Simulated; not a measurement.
# LiHg, r2SCAN: a self-consistent calculation at fixed positions

Program: an electronic-structure code (development build), plane waves with its own PAW datasets. The cell is a slab in vacuum. It was generated, and needn't be a real material.

## Input

Lengths are in Å, energies in eV and positions fractional. Keys for the starting density, mixing and convergence are left out.

```yaml
crystal:
  lattice:
    - [7.481388, 0.0, 0.0]
    - [0.029047, -3.365442, 0.0]
    - [0.0, 0.0, 12.466533]
  atoms:
    - { symbol: Li, position: [0.921314, 0.969516, 0.030853] }
    - { symbol: Hg, position: [0.223943, 0.501759, 0.090016] }
kpoints:
  mp_grid: { grid: [3, 5, 1], shift: [0.5, 0.5, 0.0] }
magnetization:
  spin_polarized: false
scf:
  occupations: { method: cold, width: 0.1505 }
  lower_state_search: "off"
hamiltonian:
  pseudopotentials: { kind: paw }
  xc: r2scan
basis:
  ecutwfc: 500
```

## Result

- Free energy: -14031.8660 eV per cell, -7015.9330 eV per atom (its zero depends on the PAW datasets)
- Energy extrapolated to zero smearing: -14031.8616 eV per cell
- Valence electrons: 23
- k-points at the start of the run: 8
- Spin: not polarised

Electrons near each atom are the smooth valence density's integral over a sphere (radii in Å: Li 1.40, Hg 1.40). The spheres may overlap, only waves up to 11 Å⁻¹ are summed, and the values aren't ionic charges.

| Atom | Electrons |
|---|---|
| Li 1 | 2.32 |
| Hg 2 | 18.51 |

Long-wave Fourier components of the smooth valence density, as its integral over the cell times exp(-iG·r), in electrons:

| h k l | d, Å | Re | Im |
|---|---|---|---|
| 0 0 1 | 12.466 | 19.2 | -11.0 |
| 1 0 0 | 7.481 | 5.24 | -17.0 |
| 1 0 1 | 6.415 | -4.66 | -15.8 |
| 1 0 -1 | 6.415 | 13.8 | -11.8 |
| 0 0 2 | 6.233 | 9.86 | -17.1 |
| 1 0 2 | 4.789 | -11.3 | -9.16 |
| 1 0 -2 | 4.789 | 17.3 | -2.77 |
| 0 0 3 | 4.155 | -0.17 | -16.6 |
| 2 0 0 | 3.741 | -12.7 | -3.17 |
| 1 0 3 | 3.633 | -12.4 | -0.81 |
| 1 0 -3 | 3.633 | 14.8 | 5.90 |
| 2 0 1 | 3.583 | -12.4 | 4.59 |
| 2 0 -1 | 3.583 | -8.08 | -9.37 |
| 0 1 0 | 3.365 | -11.9 | 0.50 |

This state isn't known to be the ground state.
